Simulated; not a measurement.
# Si12Re6, r2SCAN +U: a self-consistent calculation at fixed positions

Program: an electronic-structure code (development build), plane waves with its own PAW datasets. The cell is a slab in vacuum. It was generated, and needn't be a real material.

## Input

Lengths are in Å, energies in eV and positions fractional. Keys for the starting density, mixing and convergence are left out.

```yaml
crystal:
  lattice:
    - [3.172402, 0.0, 0.0]
    - [1.647728, -6.121311, 0.0]
    - [0.0, 0.0, 19.224054]
  atoms:
    - { symbol: Si, position: [0.20958, 0.53001, 0.052492] }
    - { symbol: Si, position: [0.025556, 0.935572, 0.157752] }
    - { symbol: Si, position: [0.787274, 0.321915, 0.263186] }
    - { symbol: Si, position: [0.592386, 0.729695, 0.375845] }
    - { symbol: Si, position: [0.405732, 0.109623, 0.467992] }
    - { symbol: Si, position: [0.166255, 0.535059, 0.584687] }
    - { symbol: Si, position: [0.597956, 0.883357, 0.04918] }
    - { symbol: Si, position: [0.333924, 0.285695, 0.159065] }
    - { symbol: Si, position: [0.154069, 0.652004, 0.266296] }
    - { symbol: Si, position: [0.94793, 0.07398, 0.36429] }
    - { symbol: Si, position: [0.711426, 0.468762, 0.473899] }
    - { symbol: Si, position: [0.527762, 0.869589, 0.578707] }
    - { symbol: Re, position: [0.885649, 0.185747, 0.054602], spin: 2.0 }
    - { symbol: Re, position: [0.658809, 0.592367, 0.156457], spin: -2.0 }
    - { symbol: Re, position: [0.522813, 0.003413, 0.265278], spin: 2.0 }
    - { symbol: Re, position: [0.249099, 0.399688, 0.368168], spin: -2.0 }
    - { symbol: Re, position: [0.059882, 0.78376, 0.474163], spin: 2.0 }
    - { symbol: Re, position: [0.857365, 0.181937, 0.584676], spin: -2.0 }
kpoints:
  mp_grid: { grid: [6, 3, 1], shift: [0.0, 0.0, 0.0] }
magnetization:
  spin_polarized: true
scf:
  occupations: { method: fermi_dirac }
hamiltonian:
  pseudopotentials: { kind: paw }
  xc: r2scan
  hubbard: { projectors: atomic, sites: [{ species: Re, l: d, u_eff: 0.91 }] }
basis:
  ecutwfc: 500
```

## Result

- Free energy: -72946.0444 eV per cell, -4052.5580 eV per atom (its zero depends on the PAW datasets)
- Energy extrapolated to zero smearing: -72945.9030 eV per cell
- Valence electrons: 138
- k-points at the start of the run: 10
- Spin: collinear
- Total spin moment of the cell: about -0.9 μB

Electrons near each atom are the smooth valence density's integral over a sphere (radii in Å: Si 1.40, Re 1.40). The spheres may overlap, only waves up to 11 Å⁻¹ are summed, and the values aren't ionic charges. The spin moments are the program's own, from other spheres that don't overlap.

| Atom | Electrons | Spin moment, μB |
|---|---|---|
| Si 1 | 3.52 | 0.00 |
| Si 2 | 3.78 | 0.00 |
| Si 3 | 4.06 | -0.01 |
| Si 4 | 3.97 | 0.00 |
| Si 5 | 3.76 | 0.00 |
| Si 6 | 3.36 | 0.01 |
| Si 7 | 3.59 | 0.00 |
| Si 8 | 3.99 | 0.00 |
| Si 9 | 3.78 | 0.00 |
| Si 10 | 4.02 | 0.00 |
| Si 11 | 3.85 | -0.01 |
| Si 12 | 3.68 | -0.01 |
| Re 13 | 13.83 | -0.04 |
| Re 14 | 14.02 | -0.01 |
| Re 15 | 14.06 | -0.01 |
| Re 16 | 14.09 | 0.01 |
| Re 17 | 14.14 | -0.01 |
| Re 18 | 13.59 | -0.50 |

Long-wave Fourier components of the smooth valence density, as the integral over the cell of the density times exp(-iG·r), in electrons:

| h k l | d, Å | Re | Im |
|---|---|---|---|
| 0 0 1 | 19.224 | -25.4 | -57.5 |
| 0 0 2 | 9.612 | 16.3 | -18.9 |
| 0 0 3 | 6.408 | -4.80 | -3.21 |
| 0 1 0 | 6.121 | 3.96 | -9.23 |
| 0 1 1 | 5.833 | 0.24 | -0.49 |
| 0 1 -1 | 5.833 | -4.29 | -7.78 |
| 0 1 2 | 5.163 | -4.14 | -6.01 |
| 0 1 -2 | 5.163 | 7.50 | 1.52 |
| 0 0 4 | 4.806 | -4.24 | -16.9 |
| 0 1 3 | 4.426 | 8.34 | -7.53 |
| 0 1 -3 | 4.426 | 1.58 | -36.4 |
| 0 0 5 | 3.845 | 5.36 | -4.51 |
| 0 1 4 | 3.780 | -3.70 | -2.00 |
| 0 1 -4 | 3.780 | 43.5 | 23.8 |

This state isn't known to be the ground state.
